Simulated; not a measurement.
# Y6N2C6, a composed functional: a self-consistent calculation at fixed positions

Program: an electronic-structure code (development build), plane waves with its own PAW datasets. The cell is a known structure type with other elements put in, then strained and with its atoms displaced. It was generated, and needn't be a real material.

## Input

Lengths are in Å, energies in eV and positions fractional. Keys for the starting density, mixing and convergence are left out.

```yaml
crystal:
  lattice:
    - [6.836884, -0.044337, -0.100205]
    - [-0.022496, 3.479738, -0.026098]
    - [-0.142037, -0.07291, 10.154369]
  atoms:
    - { symbol: "Y", position: [0.492592, 0.50026, 0.198012] }
    - { symbol: "Y", position: [0.009505, 0.508066, 0.199473] }
    - { symbol: "Y", position: [0.987846, 0.493682, 0.799745] }
    - { symbol: "Y", position: [0.508561, 0.493223, 0.803985] }
    - { symbol: "Y", position: [0.250732, 0.996977, 0.456675] }
    - { symbol: "Y", position: [0.755666, 0.002813, 0.541538] }
    - { symbol: "N", position: [0.248617, 0.990172, 0.008022] }
    - { symbol: "N", position: [0.750811, 0.004295, 0.990999] }
    - { symbol: C, position: [0.491553, 0.488656, 0.566626] }
    - { symbol: C, position: [0.00899, 0.48866, 0.569171] }
    - { symbol: C, position: [0.992107, 0.493603, 0.433715] }
    - { symbol: C, position: [0.503861, 0.50351, 0.435606] }
    - { symbol: C, position: [0.245203, 0.993559, 0.207055] }
    - { symbol: C, position: [0.752523, 0.007935, 0.79268] }
kpoints:
  mp_grid: { grid: [3, 5, 2], shift: [0.5, 0.5, 0.5] }
magnetization:
  spin_polarized: false
scf:
  occupations: { method: cold, width: 0.012 }
  lower_state_search: "off"
hamiltonian:
  pseudopotentials: { kind: paw }
  xc: { exchange: { slater: 0.45, rpbe: 0.55 }, correlation: pbe }
basis:
  ecutwfc: 420
```

## Result

- Free energy: -24945.6154 eV per cell, -1781.8297 eV per atom (its zero depends on the PAW datasets)
- Energy extrapolated to zero smearing: -24945.6155 eV per cell
- Valence electrons: 100
- k-points at the start of the run: 15
- Spin: not polarised

Electrons near each atom are the smooth valence density's integral over a sphere (radii in Å: Y 1.40, N 1.02, C 1.06). The spheres may overlap, only waves up to 11 Å⁻¹ are summed, and the values aren't ionic charges.

| Atom | Electrons |
|---|---|
| Y 1 | 8.91 |
| Y 2 | 8.98 |
| Y 3 | 9.00 |
| Y 4 | 8.92 |
| Y 5 | 9.04 |
| Y 6 | 9.03 |
| N 7 | 4.32 |
| N 8 | 4.33 |
| C 9 | 4.17 |
| C 10 | 4.12 |
| C 11 | 4.11 |
| C 12 | 4.19 |
| C 13 | 3.63 |
| C 14 | 3.63 |

Long-wave Fourier components of the smooth valence density, as its integral over the cell times exp(-iG·r), in electrons:

| h k l | d, Å | Re | Im |
|---|---|---|---|
| 0 0 1 | 10.150 | -8.91 | 0.01 |
| 1 0 0 | 6.834 | 0.55 | 0.09 |
| 1 0 -1 | 5.746 | 13.3 | 0.06 |
| 1 0 1 | 5.595 | -14.0 | 0.25 |
| 0 0 2 | 5.075 | 0.00 | 0.16 |
| 1 0 -2 | 4.132 | -2.01 | 0.24 |
| 1 0 2 | 4.020 | 1.30 | -0.52 |
| 0 1 0 | 3.479 | -10.2 | -0.52 |
| 2 0 0 | 3.417 | 9.74 | 0.62 |
| 0 0 3 | 3.383 | -26.9 | 0.10 |
| 0 1 -1 | 3.307 | -1.77 | 0.55 |
| 0 1 1 | 3.276 | 0.61 | 0.33 |
| 2 0 -1 | 3.267 | 1.12 | -0.66 |
| 2 0 1 | 3.211 | -0.17 | -0.51 |

This state isn't known to be the ground state.
